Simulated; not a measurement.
# Sn2F, r2SCAN: a self-consistent calculation at fixed positions

Program: an electronic-structure code (development build), plane waves with its own PAW datasets. The system is an isolated atom, molecule or cluster in a periodic box.

## Input

Lengths are in Å, energies in eV and positions fractional. Keys for the starting density, mixing and convergence are left out.

```yaml
crystal:
  lattice:
    - [15.159528, 0.0, 0.0]
    - [0.0, 15.159528, 0.0]
    - [0.0, 0.0, 15.159528]
  atoms:
    - { symbol: Sn, position: [0.498872126, 0.5, 0.629251843] }
    - { symbol: F, position: [0.5, 0.5, 0.5] }
    - { symbol: Sn, position: [0.623435564, 0.5, 0.379634534] }
kpoints:
  mp_grid: { grid: [1, 1, 1], shift: [0.0, 0.0, 0.0] }
magnetization:
  spin_polarized: false
scf:
  occupations: { method: fermi_dirac }
  lower_state_search: "off"
hamiltonian:
  pseudopotentials: { kind: paw }
  xc: r2scan
total_charge: 1
basis:
  ecutwfc: 500
```

## Result

- Free energy: -12877.0570 eV per cell, -4292.3523 eV per atom (its zero depends on the PAW datasets)
- Energy extrapolated to zero smearing: -12876.8756 eV per cell
- Valence electrons: 34
- k-points at the start of the run: 1
- Spin: not polarised

Electrons near each atom are the smooth valence density's integral over a sphere (radii in Å: Sn 1.40, F 0.96). The spheres may overlap, only waves up to 11 Å⁻¹ are summed, and the values aren't ionic charges.

| Atom | Electrons |
|---|---|
| Sn 1 | 12.05 |
| F 2 | 6.73 |
| Sn 3 | 11.83 |

Long-wave Fourier components of the smooth valence density, as its integral over the cell times exp(-iG·r), in electrons:

| h k l | d, Å | Re | Im |
|---|---|---|---|
| 0 0 1 | 15.159 | -25.7 | 0.47 |
| 0 1 0 | 15.159 | -33.3 | 0.00 |
| 1 0 0 | 15.159 | -29.5 | 9.13 |
| 0 1 1 | 10.719 | 25.2 | -0.48 |
| 0 1 -1 | 10.719 | 25.2 | 0.48 |
| 1 0 1 | 10.719 | 28.6 | -9.45 |
| 1 0 -1 | 10.719 | 16.3 | -3.60 |
| 1 1 0 | 10.719 | 28.9 | -8.90 |
| 1 -1 0 | 10.719 | 28.9 | -8.90 |
| 1 1 1 | 8.752 | -28.0 | 9.25 |
| 1 1 -1 | 8.752 | -16.0 | 3.49 |
| 1 -1 1 | 8.752 | -28.0 | 9.25 |
| 1 -1 -1 | 8.752 | -16.0 | 3.49 |
| 0 0 2 | 7.580 | 7.03 | 0.07 |

This state isn't known to be the ground state.
